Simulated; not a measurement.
# Pd4Te2TiAl, PBEsol +U: a self-consistent calculation at fixed positions

Program: an electronic-structure code (development build), plane waves with its own PAW datasets. The cell is a crystal's, with a point defect. It was generated, and needn't be a real material.

## Input

Lengths are in Å, energies in eV and positions fractional. Keys for the starting density, mixing and convergence are left out.

```yaml
crystal:
  lattice:
    - [-0.013998, 3.875153, 0.008831]
    - [3.889362, -0.013998, -0.010402]
    - [1.962787, 1.909265, -9.355604]
  atoms:
    - { symbol: Pd, position: [0.998696, 0.011312, 0.005775] }
    - { symbol: Te, position: [0.186046, 0.148786, 0.638737] }
    - { symbol: Te, position: [0.820564, 0.83942, 0.364965] }
    - { symbol: Pd, position: [0.604238, 0.092636, 0.822535] }
    - { symbol: Pd, position: [0.075914, 0.594693, 0.827563] }
    - { symbol: Ti, position: [0.406521, 0.905517, 0.177769] }
    - { symbol: Pd, position: [0.927252, 0.414654, 0.177134] }
    - { symbol: Al, position: [0.484361, 0.513687, 0.002862] }
kpoints:
  mp_grid: { grid: [5, 5, 2], shift: [0.5, 0.0, 0.5] }
magnetization:
  spin_polarized: false
scf:
  occupations: { method: fermi_dirac }
  lower_state_search: "off"
hamiltonian:
  pseudopotentials: { kind: paw }
  xc: pbesol
  hubbard:
    projectors: all-electron-ortho-atomic
    sites:
      - { species: Pd, l: d, u_eff: 2.7 }
      - { species: Ti, l: d, u_eff: 4.89 }
basis:
  ecutwfc: 420
```

## Result

- Free energy: -44422.8407 eV per cell, -5552.8551 eV per atom (its zero depends on the PAW datasets)
- Energy extrapolated to zero smearing: -44422.7741 eV per cell
- Valence electrons: 119
- k-points at the start of the run: 25
- Spin: not polarised

Electrons near each atom are the smooth valence density's integral over a sphere (radii in Å: Pd 1.40, Te 1.40, Ti 1.40, Al 1.40). The spheres may overlap, only waves up to 11 Å⁻¹ are summed, and the values aren't ionic charges.

| Atom | Electrons |
|---|---|
| Pd 1 | 17.98 |
| Te 2 | 14.17 |
| Te 3 | 14.31 |
| Pd 4 | 17.74 |
| Pd 5 | 17.74 |
| Ti 6 | 11.25 |
| Pd 7 | 17.88 |
| Al 8 | 2.72 |

Eigenvalues of the Hubbard occupation matrices (for one spin):

- Pd 1 4d: 0.92 0.93 0.93 0.94 0.97
- Pd 4 4d: 0.90 0.94 0.95 0.96 0.97
- Pd 5 4d: 0.88 0.94 0.95 0.97 0.98
- Ti 6 3d: 0.10 0.14 0.29 0.37 0.53
- Pd 7 4d: 0.90 0.93 0.93 0.96 0.97

Long-wave Fourier components of the smooth valence density, as its integral over the cell times exp(-iG·r), in electrons:

| h k l | d, Å | Re | Im |
|---|---|---|---|
| 0 0 1 | 9.355 | 28.2 | 4.63 |
| 0 0 2 | 4.677 | -19.7 | 3.81 |
| 0 1 1 | 3.812 | 13.9 | 2.44 |
| 0 1 0 | 3.804 | 20.5 | -2.38 |
| 1 0 0 | 3.798 | 28.1 | 3.20 |
| 1 0 1 | 3.791 | 24.3 | -3.15 |
| 0 1 2 | 3.308 | -6.58 | 2.71 |
| 1 0 -1 | 3.298 | -3.92 | 5.25 |
| 0 1 -1 | 3.292 | -8.57 | -6.07 |
| 1 0 2 | 3.285 | -10.9 | -4.64 |
| 0 0 3 | 3.118 | -13.9 | -1.83 |
| 1 -1 0 | 2.755 | -10.9 | 0.36 |
| 1 1 1 | 2.735 | -10.8 | 1.06 |
| 0 1 3 | 2.704 | 29.2 | -1.76 |

This state isn't known to be the ground state.
